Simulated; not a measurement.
# TlAlF4, r2SCAN with spin-orbit coupling: a self-consistent calculation at fixed positions

Program: an electronic-structure code (development build), plane waves with its own PAW datasets. The cell is strained, with displaced atoms. It was generated, and needn't be a real material.

## Input

Lengths are in Å, energies in eV and positions fractional. Keys for the starting density, mixing and convergence are left out.

```yaml
crystal:
  lattice:
    - [3.582129, -0.078016, 0.017141]
    - [-0.078016, 3.60659, -0.042587]
    - [0.030177, -0.074974, 6.315013]
  atoms:
    - { symbol: Tl, position: [0.978888, 0.000694, 0.98702] }
    - { symbol: Al, position: [0.485136, 0.523226, 0.50409] }
    - { symbol: F, position: [0.508228, 0.002028, 0.495905] }
    - { symbol: F, position: [0.004927, 0.507898, 0.487215] }
    - { symbol: F, position: [0.502273, 0.521397, 0.214799] }
    - { symbol: F, position: [0.516244, 0.476456, 0.796677] }
kpoints:
  mp_grid: { grid: [5, 5, 3], shift: [0.5, 0.5, 0.0] }
magnetization:
  noncollinear: true
  spin_orbit: true
scf:
  occupations: { method: fermi_dirac, width: 0.0565 }
hamiltonian:
  pseudopotentials: { kind: paw_fr }
  xc: r2scan
basis:
  ecutwfc: 500
```

## Result

- Free energy: -15212.1782 eV per cell, -2535.3630 eV per atom (its zero depends on the PAW datasets)
- Energy extrapolated to zero smearing: -15212.1782 eV per cell
- Valence electrons: 44
- k-points at the start of the run: 38
- Spin: spinor wavefunctions, with every site's spin moment under 0.01 μB

Electrons near each atom are the smooth valence density's integral over a sphere (radii in Å: Tl 1.40, Al 1.40, F 0.96). The spheres may overlap, only waves up to 11 Å⁻¹ are summed, and the values aren't ionic charges.

| Atom | Electrons |
|---|---|
| Tl 1 | 11.12 |
| Al 2 | 4.63 |
| F 3 | 6.86 |
| F 4 | 6.86 |
| F 5 | 6.77 |
| F 6 | 6.76 |

Long-wave Fourier components of the smooth valence density, as the integral over the cell of the density times exp(-iG·r), in electrons:

| h k l | d, Å | Re | Im |
|---|---|---|---|
| 0 0 1 | 6.314 | -0.87 | 0.07 |
| 0 1 0 | 3.603 | -4.41 | 0.23 |
| 1 0 0 | 3.579 | -4.58 | 1.79 |
| 0 1 -1 | 3.161 | 3.27 | -1.43 |
| 0 0 2 | 3.157 | 8.99 | 3.08 |
| 1 0 1 | 3.126 | 4.16 | 1.48 |
| 1 0 -1 | 3.102 | 5.23 | 0.62 |
| 0 1 1 | 3.099 | 6.26 | 0.63 |
| 1 -1 0 | 2.596 | 5.76 | 0.33 |
| 1 1 0 | 2.486 | 5.56 | 0.90 |
| 1 -1 1 | 2.421 | 18.8 | 1.09 |
| 0 1 -2 | 2.402 | 12.9 | 0.43 |
| 1 -1 -1 | 2.382 | 15.3 | -0.38 |
| 1 0 2 | 2.378 | 12.9 | 1.06 |

This state isn't known to be the ground state.
